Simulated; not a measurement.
# Sb2Te2Au2, PBE: a self-consistent calculation at fixed positions

Program: an electronic-structure code (development build), plane waves with its own PAW datasets. The cell is a known structure type with other elements put in, then strained and with its atoms displaced. It was generated, and needn't be a real material.

## Input

Lengths are in Å, energies in eV and positions fractional. Keys for the starting density, mixing and convergence are left out.

```yaml
crystal:
  lattice:
    - [6.752466, -0.027031, -0.003289]
    - [0.341928, 5.325202, 3.508523]
    - [-1.049004, -0.909501, 3.519377]
  atoms:
    - { symbol: Sb, position: [0.783521, 0.502807, 0.723735] }
    - { symbol: Sb, position: [0.251393, 0.482037, 0.400208] }
    - { symbol: Te, position: [0.083461, 0.246788, 0.933909] }
    - { symbol: Te, position: [0.92103, 0.718468, 0.092284] }
    - { symbol: Au, position: [0.614372, 0.221306, 0.223499] }
    - { symbol: Au, position: [0.361246, 0.769001, 0.821449] }
kpoints:
  mp_grid: { grid: [3, 3, 5], shift: [0.5, 0.5, 0.0] }
magnetization:
  spin_polarized: false
scf:
  occupations: { method: fermi_dirac }
  lower_state_search: "off"
hamiltonian:
  pseudopotentials: { kind: paw }
  xc: pbe
basis:
  ecutwfc: 420
```

## Result

- Free energy: -53219.4915 eV per cell, -8869.9152 eV per atom (its zero depends on the PAW datasets)
- Energy extrapolated to zero smearing: -53219.4594 eV per cell
- Valence electrons: 100
- k-points at the start of the run: 23
- Spin: not polarised

Electrons near each atom are the smooth valence density's integral over a sphere (radii in Å: Sb 1.40, Te 1.40, Au 1.40). The spheres may overlap, only waves up to 11 Å⁻¹ are summed, and the values aren't ionic charges.

| Atom | Electrons |
|---|---|
| Sb 1 | 13.78 |
| Sb 2 | 13.46 |
| Te 3 | 14.51 |
| Te 4 | 14.67 |
| Au 5 | 17.76 |
| Au 6 | 17.78 |

Long-wave Fourier components of the smooth valence density, as its integral over the cell times exp(-iG·r), in electrons:

| h k l | d, Å | Re | Im |
|---|---|---|---|
| 1 0 0 | 6.421 | 3.19 | -2.42 |
| 0 1 0 | 6.037 | -22.9 | -1.35 |
| 1 1 0 | 4.752 | 0.67 | 0.90 |
| 1 -1 0 | 4.114 | -14.8 | -2.17 |
| 0 1 1 | 3.517 | -6.40 | -0.30 |
| 1 0 -1 | 3.513 | 3.34 | -0.02 |
| 0 0 1 | 3.441 | 16.6 | 1.29 |
| 1 -1 -1 | 3.433 | 8.73 | -2.89 |
| 2 0 0 | 3.211 | -7.93 | 3.57 |
| 2 1 0 | 3.020 | -23.0 | -8.60 |
| 0 2 0 | 3.019 | -23.0 | -3.74 |
| 1 2 0 | 2.897 | 10.0 | -0.11 |
| 1 1 1 | 2.825 | 33.1 | -7.43 |
| 2 0 -1 | 2.816 | 32.3 | 8.08 |

This state isn't known to be the ground state.
